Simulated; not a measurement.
# La2Co2AlC, r2SCAN: a self-consistent calculation at fixed positions

Program: an electronic-structure code (development build), plane waves with its own PAW datasets. The cell is a slab in vacuum. It was generated, and needn't be a real material.

## Input

Lengths are in Å, energies in eV and positions fractional. Keys for the starting density, mixing and convergence are left out.

```yaml
crystal:
  lattice:
    - [5.793878, 0.0, 0.0]
    - [-1.098042, 5.921299, 0.0]
    - [0.0, 0.0, 14.387749]
  atoms:
    - { symbol: La, position: [0.356237, 0.994902, 0.15573] }
    - { symbol: La, position: [0.016221, 0.414218, 0.162058] }
    - { symbol: Co, position: [0.851465, 0.81752, 0.116242] }
    - { symbol: Co, position: [0.523907, 0.569133, 0.213101] }
    - { symbol: Al, position: [0.554868, 0.549682, 0.041105] }
    - { symbol: C, position: [0.047077, 0.030851, 0.037995] }
kpoints:
  mp_grid: { grid: [3, 3, 1], shift: [0.0, 0.0, 0.0] }
magnetization:
  spin_polarized: false
scf:
  occupations: { method: fermi_dirac, width: 0.0107 }
  lower_state_search: "off"
hamiltonian:
  pseudopotentials: { kind: paw }
  xc: r2scan
basis:
  ecutwfc: 500
```

## Result

- Free energy: -23576.8803 eV per cell, -3929.4800 eV per atom (its zero depends on the PAW datasets)
- Energy extrapolated to zero smearing: -23576.8771 eV per cell
- Valence electrons: 63
- k-points at the start of the run: 5
- Spin: not polarised

Electrons near each atom are the smooth valence density's integral over a sphere (radii in Å: La 1.40, Co 1.39, Al 1.40, C 1.06). The spheres may overlap, only waves up to 11 Å⁻¹ are summed, and the values aren't ionic charges.

| Atom | Electrons |
|---|---|
| La 1 | 8.20 |
| La 2 | 8.18 |
| Co 3 | 16.80 |
| Co 4 | 16.37 |
| Al 5 | 1.87 |
| C 6 | 3.37 |

Long-wave Fourier components of the smooth valence density, as its integral over the cell times exp(-iG·r), in electrons:

| h k l | d, Å | Re | Im |
|---|---|---|---|
| 0 0 1 | 14.388 | 34.2 | -46.5 |
| 0 0 2 | 7.194 | -14.6 | -42.2 |
| 0 1 0 | 5.921 | -4.94 | 17.0 |
| 1 0 0 | 5.697 | -1.53 | 7.43 |
| 0 1 1 | 5.476 | 16.7 | 18.3 |
| 0 1 -1 | 5.476 | -8.65 | 1.58 |
| 1 0 1 | 5.297 | 11.2 | 11.4 |
| 1 0 -1 | 5.297 | 1.50 | -0.38 |
| 0 0 3 | 4.796 | -29.0 | -6.08 |
| 0 1 2 | 4.572 | 27.8 | -4.64 |
| 0 1 -2 | 4.572 | 1.15 | -1.17 |
| 1 -1 0 | 4.540 | 23.9 | -0.51 |
| 1 0 2 | 4.466 | 21.4 | -3.87 |
| 1 0 -2 | 4.466 | 7.18 | 6.06 |

This state isn't known to be the ground state.
